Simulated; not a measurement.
# MgCNi3, a composed functional: a self-consistent calculation at fixed positions

Program: an electronic-structure code (development build), plane waves with its own PAW datasets. The cell is disordered. It was generated, and needn't be a real material.

## Input

Lengths are in Å, energies in eV and positions fractional. Keys for the starting density, mixing and convergence are left out.

```yaml
crystal:
  lattice:
    - [3.745401, 0.046098, -0.189277]
    - [-0.65549, 4.36475, 0.229064]
    - [-0.177342, 0.566055, 3.76945]
  atoms:
    - { symbol: Mg, position: [0.497645, 0.043079, 0.406434] }
    - { symbol: C, position: [0.079312, 0.683373, 0.647537] }
    - { symbol: Ni, position: [0.003931, 0.059046, 0.878819] }
    - { symbol: Ni, position: [0.095642, 0.481837, 0.193061] }
    - { symbol: Ni, position: [0.549745, 0.41775, 0.822507] }
kpoints:
  mp_grid: { grid: [5, 4, 5], shift: [0.0, 0.5, 0.5] }
magnetization:
  spin_polarized: false
scf:
  occupations: { method: fermi_dirac }
  lower_state_search: "off"
hamiltonian:
  pseudopotentials: { kind: paw }
  xc: { exchange: pbe, correlation: pbe }
basis:
  ecutwfc: 420
```

## Result

- Free energy: -19692.1438 eV per cell, -3938.4288 eV per atom (its zero depends on the PAW datasets)
- Energy extrapolated to zero smearing: -19692.0827 eV per cell
- Valence electrons: 68
- k-points at the start of the run: 50
- Spin: not polarised

Electrons near each atom are the smooth valence density's integral over a sphere (radii in Å: Mg 1.40, C 1.06, Ni 1.38). The spheres may overlap, only waves up to 11 Å⁻¹ are summed, and the values aren't ionic charges.

| Atom | Electrons |
|---|---|
| Mg 1 | 9.34 |
| C 2 | 3.54 |
| Ni 3 | 17.77 |
| Ni 4 | 17.84 |
| Ni 5 | 17.83 |

Long-wave Fourier components of the smooth valence density, as its integral over the cell times exp(-iG·r), in electrons:

| h k l | d, Å | Re | Im |
|---|---|---|---|
| 0 1 0 | 4.294 | -7.79 | -14.5 |
| 0 0 1 | 3.726 | 14.4 | 7.59 |
| 1 0 0 | 3.706 | 7.59 | -5.66 |
| 0 1 1 | 3.131 | -0.70 | -0.55 |
| 1 -1 0 | 2.992 | 3.10 | 0.01 |
| 1 0 -1 | 2.722 | 21.7 | 6.58 |
| 1 1 0 | 2.650 | 6.72 | 7.25 |
| 1 -1 -1 | 2.586 | 2.19 | -22.7 |
| 0 1 -1 | 2.577 | -10.6 | -12.0 |
| 1 0 1 | 2.542 | 2.69 | -7.11 |
| 1 1 1 | 2.236 | 19.5 | 27.7 |
| 0 2 0 | 2.147 | 28.7 | 0.41 |
| 1 -1 1 | 2.143 | 24.5 | 27.6 |
| 1 1 -1 | 2.090 | 7.70 | -30.9 |

This state isn't known to be the ground state.
